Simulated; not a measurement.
# In2Te4Ag2, PBE: a self-consistent calculation at fixed positions

Program: an electronic-structure code (development build), plane waves with its own PAW datasets. The cell is strained, with displaced atoms. It was generated, and needn't be a real material.

## Input

Lengths are in Å, energies in eV and positions fractional. Keys for the starting density, mixing and convergence are left out.

```yaml
crystal:
  lattice:
    - [-1.3e-05, 6.359372, -0.000293]
    - [6.359796, -1.3e-05, 0.000137]
    - [3.179757, 3.179966, -6.211643]
  atoms:
    - { symbol: In, position: [0.539452, 0.542181, 0.948396] }
    - { symbol: In, position: [0.307772, 0.772555, 0.439905] }
    - { symbol: Te, position: [0.382147, 0.418514, 0.723646] }
    - { symbol: Te, position: [0.600212, 0.092237, 0.272266] }
    - { symbol: Te, position: [0.882798, 0.899256, 0.721441] }
    - { symbol: Te, position: [0.127283, 0.587805, 0.225373] }
    - { symbol: Ag, position: [0.006202, 0.0067, 0.984627] }
    - { symbol: Ag, position: [0.751419, 0.228259, 0.503754] }
kpoints:
  mp_grid: { grid: [3, 3, 3], shift: [0.0, 0.0, 0.0] }
magnetization:
  spin_polarized: false
scf:
  occupations: { method: gaussian, width: 0.0101 }
  lower_state_search: "off"
hamiltonian:
  pseudopotentials: { kind: paw }
  xc: pbe
basis:
  ecutwfc: 420
```

## Result

- Free energy: -54295.8686 eV per cell, -6786.9836 eV per atom (its zero depends on the PAW datasets)
- Energy extrapolated to zero smearing: -54295.8686 eV per cell
- Valence electrons: 128
- k-points at the start of the run: 14
- Spin: not polarised

Electrons near each atom are the smooth valence density's integral over a sphere (radii in Å: In 1.40, Te 1.40, Ag 1.40). The spheres may overlap, only waves up to 11 Å⁻¹ are summed, and the values aren't ionic charges.

| Atom | Electrons |
|---|---|
| In 1 | 11.58 |
| In 2 | 11.80 |
| Te 3 | 14.25 |
| Te 4 | 14.42 |
| Te 5 | 14.30 |
| Te 6 | 14.17 |
| Ag 7 | 18.01 |
| Ag 8 | 18.21 |

Long-wave Fourier components of the smooth valence density, as its integral over the cell times exp(-iG·r), in electrons:

| h k l | d, Å | Re | Im |
|---|---|---|---|
| 0 0 1 | 6.212 | -4.41 | 1.39 |
| 0 1 0 | 5.661 | 9.09 | -2.73 |
| 1 0 1 | 5.661 | 6.48 | -7.03 |
| 0 1 1 | 5.661 | 1.60 | 7.49 |
| 1 0 0 | 5.661 | 1.16 | 6.87 |
| 1 -1 0 | 4.497 | 0.43 | 12.3 |
| 1 1 1 | 4.497 | -0.97 | 7.37 |
| 1 -1 1 | 3.643 | 40.9 | 45.5 |
| 1 1 2 | 3.643 | 53.7 | -36.0 |
| 1 1 0 | 3.643 | 42.9 | 34.2 |
| 1 -1 -1 | 3.642 | 40.4 | -53.3 |
| 1 0 2 | 3.470 | 7.40 | 1.51 |
| 0 1 -1 | 3.470 | -0.91 | 11.2 |
| 0 1 2 | 3.470 | 6.90 | -3.46 |

This state isn't known to be the ground state.
